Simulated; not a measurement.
# Si4Ho2, r2SCAN: a self-consistent calculation at fixed positions

Program: an electronic-structure code (development build), plane waves with its own PAW datasets. The cell matches entry 1538812 of the Crystallography Open Database, at 0.976 times its volume per atom.

## Input

Lengths are in Å, energies in eV and positions fractional. Keys for the starting density, mixing and convergence are left out.

```yaml
crystal:
  lattice:
    - [7.57025998, 0.0, 0.0]
    - [-1.89256499, 3.27801581, 0.0]
    - [0.0, 0.0, 4.07377591]
  atoms:
    - { symbol: Si, position: [0.16665, 0.6667, 0.5], spin: 0.0 }
    - { symbol: Si, position: [0.66665, 0.6667, 0.5], spin: 0.0 }
    - { symbol: Si, position: [0.3333, 0.3333, 0.5], spin: 0.0 }
    - { symbol: Si, position: [0.8333, 0.3333, 0.5], spin: 0.0 }
    - { symbol: Ho, position: [0.0, 0.0, 0.0], spin: 4.0 }
    - { symbol: Ho, position: [0.5, 0.0, 0.0], spin: 4.0 }
kpoints:
  mp_grid: { grid: [3, 6, 5], shift: [0.5, 0.0, 0.0] }
magnetization:
  spin_polarized: true
scf:
  occupations: { method: fermi_dirac }
hamiltonian:
  pseudopotentials: { kind: paw }
  xc: r2scan
basis:
  ecutwfc: 500
```

## Result

- Free energy: -25222.8780 eV per cell, -4203.8130 eV per atom (its zero depends on the PAW datasets)
- Energy extrapolated to zero smearing: -25222.8101 eV per cell
- Valence electrons: 58
- k-points at the start of the run: 46 (the crystal's symmetry wasn't imposed)
- Spin: collinear
- Total spin moment of the cell: about 7.1 μB

Electrons near each atom are the smooth valence density's integral over a sphere (radii in Å: Si 1.40, Ho 1.40). The spheres may overlap, only waves up to 11 Å⁻¹ are summed, and the values aren't ionic charges. The spin moments are the program's own, from other spheres that don't overlap.

| Atom | Electrons | Spin moment, μB |
|---|---|---|
| Si 1 | 4.08 | -0.03 |
| Si 2 | 4.08 | -0.03 |
| Si 3 | 4.08 | -0.03 |
| Si 4 | 4.08 | -0.03 |
| Ho 5 | 19.01 | 3.73 |
| Ho 6 | 19.01 | 3.73 |

Long-wave Fourier components of the smooth valence density, as its integral over the cell times exp(-iG·r), in electrons:

| h k l | d, Å | Re | Im |
|---|---|---|---|
| 0 0 1 | 4.074 | 23.9 | 0.00 |
| 2 0 0 | 3.278 | 25.8 | 0.00 |
| 2 -1 0 | 3.278 | 25.8 | 0.00 |
| 0 1 0 | 3.278 | 25.8 | 0.00 |
| 2 0 1 | 2.554 | 25.0 | 0.00 |
| 2 0 -1 | 2.554 | 25.0 | 0.00 |
| 2 -1 1 | 2.554 | 25.0 | 0.00 |
| 2 -1 -1 | 2.554 | 25.0 | 0.00 |
| 0 1 1 | 2.554 | 25.0 | 0.00 |
| 0 1 -1 | 2.554 | 25.0 | 0.00 |
| 0 0 2 | 2.037 | 19.1 | 0.00 |
| 4 -1 0 | 1.893 | 17.0 | 0.00 |
| 2 1 0 | 1.893 | 17.0 | 0.00 |
| 2 -2 0 | 1.893 | 17.0 | 0.00 |

This state isn't known to be the ground state. An open f shell has many self-consistent states, and a run often ends in a higher one.
